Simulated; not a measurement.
# Tm2B2O8, r2SCAN: a self-consistent calculation at fixed positions

Program: an electronic-structure code (development build), plane waves with its own PAW datasets. The cell is a slab in vacuum. It was generated, and needn't be a real material.

## Input

Lengths are in Å, energies in eV and positions fractional. Keys for the starting density, mixing and convergence are left out.

```yaml
crystal:
  lattice:
    - [5.454829, 0.0, 0.0]
    - [-2.478399, -4.887656, 0.0]
    - [0.0, 0.0, 20.87298687]
  atoms:
    - { symbol: Tm, position: [0.08453, 0.843678, 0.4072249] }
    - { symbol: Tm, position: [0.547778, 0.812665, 0.51944093] }
    - { symbol: B, position: [0.086369, 0.332239, 0.51886617] }
    - { symbol: B, position: [0.589505, 0.327145, 0.41288052] }
    - { symbol: O, position: [0.987447, 0.065081, 0.48304047] }
    - { symbol: O, position: [0.497635, 0.0616, 0.44746959] }
    - { symbol: O, position: [0.797303, 0.245248, 0.55638115] }
    - { symbol: O, position: [0.790911, 0.72647, 0.58481718] }
    - { symbol: O, position: [0.661097, 0.572229, 0.44779442] }
    - { symbol: O, position: [0.315034, 0.392593, 0.5573939] }
    - { symbol: O, position: [0.319855, 0.903687, 0.5927751] }
    - { symbol: O, position: [0.156511, 0.590086, 0.48066002] }
kpoints:
  mp_grid: { grid: [4, 4, 1], shift: [0.5, 0.0, 0.0] }
magnetization:
  spin_polarized: false
scf:
  occupations: { method: fermi_dirac }
  lower_state_search: standard
hamiltonian:
  pseudopotentials: { kind: paw }
  xc: r2scan
efield:
  axis: 3
  dipole_correction: true
basis:
  ecutwfc: 500
```

## Result

- Free energy: -30697.0435 eV per cell, -2558.0870 eV per atom (its zero depends on the PAW datasets)
- Energy extrapolated to zero smearing: -30696.6376 eV per cell
- Valence electrons: 100
- k-points at the start of the run: 8
- Spin: not polarised

Electrons near each atom are the smooth valence density's integral over a sphere (radii in Å: Tm 1.40, B 1.15, O 0.95). The spheres may overlap, only waves up to 11 Å⁻¹ are summed, and the values aren't ionic charges.

| Atom | Electrons |
|---|---|
| Tm 1 | 20.98 |
| Tm 2 | 21.32 |
| B 3 | 4.69 |
| B 4 | 3.64 |
| O 5 | 5.75 |
| O 6 | 5.79 |
| O 7 | 5.44 |
| O 8 | 5.23 |
| O 9 | 5.79 |
| O 10 | 5.67 |
| O 11 | 5.20 |
| O 12 | 5.82 |

Long-wave Fourier components of the smooth valence density, as its integral over the cell times exp(-iG·r), in electrons:

| h k l | d, Å | Re | Im |
|---|---|---|---|
| 0 0 1 | 20.873 | -91.5 | -5.42 |
| 0 0 2 | 10.437 | 68.8 | 8.18 |
| 0 0 3 | 6.958 | -39.4 | -6.98 |
| 0 0 4 | 5.218 | 12.0 | 2.35 |
| 0 1 0 | 4.888 | 16.1 | 30.7 |
| 1 0 0 | 4.865 | -3.26 | -3.01 |
| 0 1 1 | 4.759 | -9.30 | -31.4 |
| 0 1 -1 | 4.759 | -18.8 | -23.5 |
| 1 0 1 | 4.738 | 0.58 | -7.30 |
| 1 0 -1 | 4.738 | 9.17 | 10.8 |
| 1 -1 0 | 4.659 | -1.36 | -0.97 |
| 1 -1 1 | 4.547 | -12.5 | -3.56 |
| 1 -1 -1 | 4.547 | 15.2 | -2.38 |
| 0 1 2 | 4.426 | 0.85 | 25.4 |

This state isn't known to be the ground state.
